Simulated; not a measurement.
# Ba2V2F4O4, a composed functional: a self-consistent calculation at fixed positions

Program: an electronic-structure code (development build), plane waves with its own PAW datasets. The cell is a known structure type with other elements put in, at an estimated volume. It was generated, and needn't be a real material.

## Input

Lengths are in Å, energies in eV and positions fractional. Keys for the starting density, mixing and convergence are left out.

```yaml
crystal:
  lattice:
    - [6.75477, 0.0, 0.0]
    - [0.0, 3.789596, 0.0]
    - [-2.64289, 0.0, 7.148508]
  atoms:
    - { symbol: Ba, position: [0.6349, 0.7429, 0.2086] }
    - { symbol: Ba, position: [0.3651, 0.2429, 0.7914] }
    - { symbol: V, position: [0.1387, 0.25, 0.2157] }
    - { symbol: V, position: [0.8613, 0.75, 0.7843] }
    - { symbol: F, position: [0.6214, 0.7366, 0.8816] }
    - { symbol: F, position: [0.3786, 0.2366, 0.1184] }
    - { symbol: F, position: [0.1391, 0.7272, 0.7577] }
    - { symbol: F, position: [0.8609, 0.2272, 0.2423] }
    - { symbol: O, position: [0.9052, 0.2321, 0.8573] }
    - { symbol: O, position: [0.0948, 0.7321, 0.1427] }
    - { symbol: O, position: [0.7135, 0.7521, 0.5572] }
    - { symbol: O, position: [0.2865, 0.2521, 0.4428] }
kpoints:
  mp_grid: { grid: [3, 5, 3], shift: [0.5, 0.0, 0.5] }
magnetization:
  spin_polarized: false
scf:
  occupations: { method: fermi_dirac }
  lower_state_search: "off"
hamiltonian:
  pseudopotentials: { kind: paw }
  xc: { exchange: slater, correlation: pbe }
basis:
  ecutwfc: 420
```

## Result

- Free energy: -22442.8008 eV per cell, -1870.2334 eV per atom (its zero depends on the PAW datasets)
- Energy extrapolated to zero smearing: -22442.6995 eV per cell
- Valence electrons: 98
- k-points at the start of the run: 15
- Spin: not polarised

Electrons near each atom are the smooth valence density's integral over a sphere (radii in Å: Ba 1.40, V 1.40, F 0.96, O 0.95). The spheres may overlap, only waves up to 11 Å⁻¹ are summed, and the values aren't ionic charges.

| Atom | Electrons |
|---|---|
| Ba 1 | 7.50 |
| Ba 2 | 7.50 |
| V 3 | 13.43 |
| V 4 | 13.43 |
| F 5 | 6.73 |
| F 6 | 6.73 |
| F 7 | 6.72 |
| F 8 | 6.72 |
| O 9 | 5.56 |
| O 10 | 5.56 |
| O 11 | 5.62 |
| O 12 | 5.62 |

Long-wave Fourier components of the smooth valence density, as its integral over the cell times exp(-iG·r), in electrons:

| h k l | d, Å | Re | Im |
|---|---|---|---|
| 0 0 1 | 7.149 | 16.0 | 0.00 |
| 1 0 0 | 6.336 | 10.5 | 0.00 |
| 1 0 -1 | 5.855 | 13.5 | 0.00 |
| 1 0 1 | 4.090 | -9.06 | 0.00 |
| 1 0 -2 | 3.712 | -8.66 | 0.00 |
| 0 0 2 | 3.574 | -30.0 | 0.00 |
| 2 0 -1 | 3.360 | 20.9 | 0.00 |
| 0 1 1 | 3.348 | -24.1 | -1.03 |
| 0 1 -1 | 3.348 | 24.1 | 1.03 |
| 1 1 0 | 3.252 | -22.1 | 1.05 |
| 1 -1 0 | 3.252 | 22.1 | 1.05 |
| 1 1 -1 | 3.181 | 12.6 | -0.12 |
| 1 -1 -1 | 3.181 | -12.6 | -0.12 |
| 2 0 0 | 3.168 | -10.2 | 0.00 |

This state isn't known to be the ground state.
